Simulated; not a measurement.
# Ag2Hg2AsSbS6, PBE: a self-consistent calculation at fixed positions

Program: an electronic-structure code (development build), plane waves with its own PAW datasets. The cell is a crystal's, with a point defect. It was generated, and needn't be a real material.

## Input

Lengths are in Å, energies in eV and positions fractional. Keys for the starting density, mixing and convergence are left out.

```yaml
crystal:
  lattice:
    - [-7.44011, -0.055384, 0.108989]
    - [-1.441616, -5.787478, 3.11253]
    - [-1.360781, 5.788525, 3.152465]
  atoms:
    - { symbol: Ag, position: [0.736138, 0.005365, 0.037926] }
    - { symbol: Ag, position: [0.240396, 0.027015, 0.984076] }
    - { symbol: Hg, position: [0.216028, 0.700893, 0.353512] }
    - { symbol: Hg, position: [0.725731, 0.318577, 0.698179] }
    - { symbol: As, position: [0.706055, 0.653479, 0.376117] }
    - { symbol: Sb, position: [0.228984, 0.364734, 0.673953] }
    - { symbol: S, position: [0.579432, 0.426623, 0.448632] }
    - { symbol: S, position: [0.059094, 0.43018, 0.428814] }
    - { symbol: S, position: [0.020031, 0.169912, 0.748113] }
    - { symbol: S, position: [0.53275, 0.743159, 0.185203] }
    - { symbol: S, position: [0.548171, 0.02735, 0.75389] }
    - { symbol: S, position: [0.078078, 0.748709, 0.997693] }
kpoints:
  mp_grid: { grid: [3, 4, 4], shift: [0.0, 0.5, 0.0] }
magnetization:
  spin_polarized: false
scf:
  occupations: { method: fermi_dirac }
  lower_state_search: "off"
hamiltonian:
  pseudopotentials: { kind: paw }
  xc: pbe
basis:
  ecutwfc: 420
```

## Result

- Free energy: -59561.4101 eV per cell, -4963.4508 eV per atom (its zero depends on the PAW datasets)
- Energy extrapolated to zero smearing: -59561.4090 eV per cell
- Valence electrons: 144
- k-points at the start of the run: 24
- Spin: not polarised

Electrons near each atom are the smooth valence density's integral over a sphere (radii in Å: Ag 1.40, Hg 1.40, As 1.40, Sb 1.40, S 1.32). The spheres may overlap, only waves up to 11 Å⁻¹ are summed, and the values aren't ionic charges.

| Atom | Electrons |
|---|---|
| Ag 1 | 17.94 |
| Ag 2 | 18.02 |
| Hg 3 | 18.51 |
| Hg 4 | 18.63 |
| As 5 | 14.30 |
| Sb 6 | 13.34 |
| S 7 | 5.47 |
| S 8 | 5.33 |
| S 9 | 5.45 |
| S 10 | 5.37 |
| S 11 | 5.33 |
| S 12 | 5.49 |

Long-wave Fourier components of the smooth valence density, as its integral over the cell times exp(-iG·r), in electrons:

| h k l | d, Å | Re | Im |
|---|---|---|---|
| 1 0 0 | 6.747 | -1.34 | 0.28 |
| 0 1 -1 | 5.787 | 3.50 | -4.45 |
| 0 0 1 | 5.498 | -0.12 | 3.83 |
| 0 1 0 | 5.465 | 3.31 | -0.82 |
| 1 1 0 | 5.349 | 8.85 | -2.36 |
| 1 0 1 | 5.316 | -1.87 | 1.52 |
| 1 1 -1 | 4.428 | -5.88 | 3.05 |
| 1 -1 1 | 4.358 | 6.80 | -3.56 |
| 1 0 -1 | 3.658 | 4.92 | -3.07 |
| 1 -1 0 | 3.628 | -10.1 | 0.84 |
| 2 1 0 | 3.527 | -1.16 | 8.77 |
| 2 0 1 | 3.500 | -8.05 | 6.22 |
| 1 1 1 | 3.428 | -2.50 | 2.09 |
| 2 0 0 | 3.373 | -56.6 | -32.8 |

This state isn't known to be the ground state.
